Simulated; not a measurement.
# Rb2Br5W, a composed functional: a self-consistent calculation at fixed positions

Program: an electronic-structure code (development build), plane waves with its own PAW datasets. The cell is a crystal's, with a point defect. It was generated, and needn't be a real material.

## Input

Lengths are in Å, energies in eV and positions fractional. Keys for the starting density, mixing and convergence are left out.

```yaml
crystal:
  lattice:
    - [0.056724, 5.303429, 5.23347]
    - [5.156828, 0.061409, 5.228785]
    - [5.254746, 5.396663, -0.03651]
  atoms:
    - { symbol: Rb, position: [0.260429, 0.246413, 0.24026] }
    - { symbol: Rb, position: [0.733213, 0.757168, 0.74562] }
    - { symbol: Br, position: [0.755598, 0.262376, 0.240913] }
    - { symbol: Br, position: [0.244542, 0.750956, 0.238268] }
    - { symbol: Br, position: [0.766282, 0.236402, 0.76097] }
    - { symbol: Br, position: [0.242371, 0.247676, 0.759914] }
    - { symbol: Br, position: [0.772258, 0.773785, 0.225463] }
    - { symbol: W, position: [0.001309, 0.994298, 0.998162] }
kpoints:
  mp_grid: { grid: [3, 3, 3], shift: [0.5, 0.5, 0.5] }
magnetization:
  spin_polarized: false
scf:
  occupations: { method: fermi_dirac }
  lower_state_search: "off"
hamiltonian:
  pseudopotentials: { kind: paw }
  xc:
    exchange: { pbe: { weight: 1.0, kappa: 0.705, mu: 0.1782 } }
    correlation: lyp
basis:
  ecutwfc: 420
```

## Result

- Free energy: -30596.6450 eV per cell, -3824.5806 eV per atom (its zero depends on the PAW datasets)
- Energy extrapolated to zero smearing: -30596.4546 eV per cell
- Valence electrons: 67
- k-points at the start of the run: 14
- Spin: not polarised

Electrons near each atom are the smooth valence density's integral over a sphere (radii in Å: Rb 1.40, Br 1.40, W 1.40). The spheres may overlap, only waves up to 11 Å⁻¹ are summed, and the values aren't ionic charges.

| Atom | Electrons |
|---|---|
| Rb 1 | 7.42 |
| Rb 2 | 7.42 |
| Br 3 | 6.06 |
| Br 4 | 6.11 |
| Br 5 | 6.13 |
| Br 6 | 6.10 |
| Br 7 | 6.21 |
| W 8 | 12.33 |

Long-wave Fourier components of the smooth valence density, as its integral over the cell times exp(-iG·r), in electrons:

| h k l | d, Å | Re | Im |
|---|---|---|---|
| 0 0 1 | 6.147 | 14.3 | -5.56 |
| 1 1 1 | 6.090 | 13.6 | -5.45 |
| 1 0 0 | 6.004 | 12.4 | 5.49 |
| 0 1 0 | 5.995 | 13.0 | -5.44 |
| 1 0 1 | 5.317 | 3.13 | -0.38 |
| 1 1 0 | 5.249 | 3.21 | 0.82 |
| 0 1 1 | 5.176 | 13.6 | 0.39 |
| 1 1 2 | 3.765 | 15.6 | 1.15 |
| 0 1 -1 | 3.747 | 7.62 | -0.31 |
| 2 1 1 | 3.725 | 7.53 | 1.77 |
| 1 0 -1 | 3.700 | 15.4 | 0.46 |
| 1 2 1 | 3.671 | 15.4 | 2.97 |
| 1 -1 0 | 3.655 | 15.1 | 0.58 |
| 1 0 2 | 3.229 | 8.01 | -2.98 |

This state isn't known to be the ground state.
